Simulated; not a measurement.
# Be8Se16Hg4, a composed functional: a self-consistent calculation at fixed positions

Program: an electronic-structure code (development build), plane waves with its own PAW datasets. The cell is a slab in vacuum. It was generated, and needn't be a real material.

## Input

Lengths are in Å, energies in eV and positions fractional. Keys for the starting density, mixing and convergence are left out.

```yaml
crystal:
  lattice:
    - [5.734693, 0.0, 0.0]
    - [0.044766, 5.623633, 0.0]
    - [0.0, 0.0, 38.42553855]
  atoms:
    - { symbol: Be, position: [0.839671, 0.740541, 0.34411379] }
    - { symbol: Be, position: [0.333222, 0.232555, 0.48409415] }
    - { symbol: Be, position: [0.860547, 0.758538, 0.63445177] }
    - { symbol: Be, position: [0.390181, 0.283085, 0.77879295] }
    - { symbol: Se, position: [0.087362, 0.436826, 0.22163899] }
    - { symbol: Se, position: [0.580971, 0.985545, 0.37529428] }
    - { symbol: Se, position: [0.087976, 0.432868, 0.52237496] }
    - { symbol: Se, position: [0.594253, 0.019805, 0.67215096] }
    - { symbol: Se, position: [0.551063, 0.451131, 0.30280131] }
    - { symbol: Se, position: [0.073309, 0.989935, 0.4422803] }
    - { symbol: Se, position: [0.561771, 0.467591, 0.59601405] }
    - { symbol: Se, position: [0.105006, 0.989255, 0.74387834] }
    - { symbol: Se, position: [0.523348, 0.997668, 0.22120705] }
    - { symbol: Se, position: [0.095345, 0.504551, 0.37248535] }
    - { symbol: Se, position: [0.585685, 0.978637, 0.52372938] }
    - { symbol: Se, position: [0.116872, 0.516103, 0.67657311] }
    - { symbol: Se, position: [0.072788, 0.951636, 0.30205918] }
    - { symbol: Se, position: [0.554807, 0.440691, 0.44956007] }
    - { symbol: Se, position: [0.139757, 0.975318, 0.59876977] }
    - { symbol: Se, position: [0.630673, 0.511915, 0.74660251] }
    - { symbol: Hg, position: [0.807646, 0.185639, 0.2662284] }
    - { symbol: Hg, position: [0.334856, 0.715678, 0.41144428] }
    - { symbol: Hg, position: [0.904411, 0.213306, 0.56601484] }
    - { symbol: Hg, position: [0.359563, 0.711232, 0.71123793] }
    - { symbol: Be, position: [0.333712, 0.687032, 0.26638079] }
    - { symbol: Be, position: [0.852858, 0.213474, 0.41370224] }
    - { symbol: Be, position: [0.343979, 0.773398, 0.55777832] }
    - { symbol: Be, position: [0.860832, 0.265572, 0.71096831] }
kpoints:
  mp_grid: { grid: [3, 3, 1], shift: [0.5, 0.5, 0.0] }
magnetization:
  spin_polarized: false
scf:
  occupations: { method: fermi_dirac, width: 0.0663 }
  lower_state_search: "off"
hamiltonian:
  pseudopotentials: { kind: paw }
  xc: { exchange: r2scan, correlation: pbe }
efield:
  axis: 3
  dipole_correction: true
basis:
  ecutwfc: 500
```

## Result

- Free energy: -143689.3344 eV per cell, -5131.7619 eV per atom (its zero depends on the PAW datasets)
- Energy extrapolated to zero smearing: -143689.1714 eV per cell
- Valence electrons: 352
- k-points at the start of the run: 5
- Spin: not polarised

Electrons near each atom are the smooth valence density's integral over a sphere (radii in Å: Be 1.31, Se 1.40, Hg 1.40). The spheres may overlap, only waves up to 11 Å⁻¹ are summed, and the values aren't ionic charges.

| Atom | Electrons |
|---|---|
| Be 1 | 1.57 |
| Be 2 | 1.64 |
| Be 3 | 1.23 |
| Be 4 | 1.19 |
| Se 5 | 14.67 |
| Se 6 | 15.00 |
| Se 7 | 15.07 |
| Se 8 | 14.87 |
| Se 9 | 14.94 |
| Se 10 | 15.13 |
| Se 11 | 14.82 |
| Se 12 | 14.97 |
| Se 13 | 14.70 |
| Se 14 | 15.09 |
| Se 15 | 14.93 |
| Se 16 | 15.22 |
| Se 17 | 15.01 |
| Se 18 | 15.06 |
| Se 19 | 15.24 |
| Se 20 | 15.21 |
| Hg 21 | 18.68 |
| Hg 22 | 18.87 |
| Hg 23 | 18.85 |
| Hg 24 | 19.01 |
| Be 25 | 1.36 |
| Be 26 | 1.63 |
| Be 27 | 1.57 |
| Be 28 | 1.49 |

Long-wave Fourier components of the smooth valence density, as its integral over the cell times exp(-iG·r), in electrons:

| h k l | d, Å | Re | Im |
|---|---|---|---|
| 0 0 1 | 38.425 | -181 | -13.5 |
| 0 0 2 | 19.213 | -56.2 | -8.04 |
| 0 0 3 | 12.809 | 46.0 | 5.27 |
| 0 0 4 | 9.606 | 45.7 | 19.3 |
| 0 0 5 | 7.685 | -0.50 | 6.90 |
| 0 0 6 | 6.404 | -70.3 | -43.9 |
| 1 0 0 | 5.734 | -7.01 | -17.6 |
| 1 0 1 | 5.672 | 12.7 | 6.41 |
| 1 0 -1 | 5.672 | -9.81 | 17.3 |
| 0 1 0 | 5.624 | 5.98 | -9.81 |
| 0 1 1 | 5.564 | -22.9 | -3.64 |
| 0 1 -1 | 5.564 | 17.2 | 13.3 |
| 1 0 2 | 5.495 | 11.9 | -8.13 |
| 1 0 -2 | 5.495 | 0.86 | 5.52 |

This state isn't known to be the ground state.
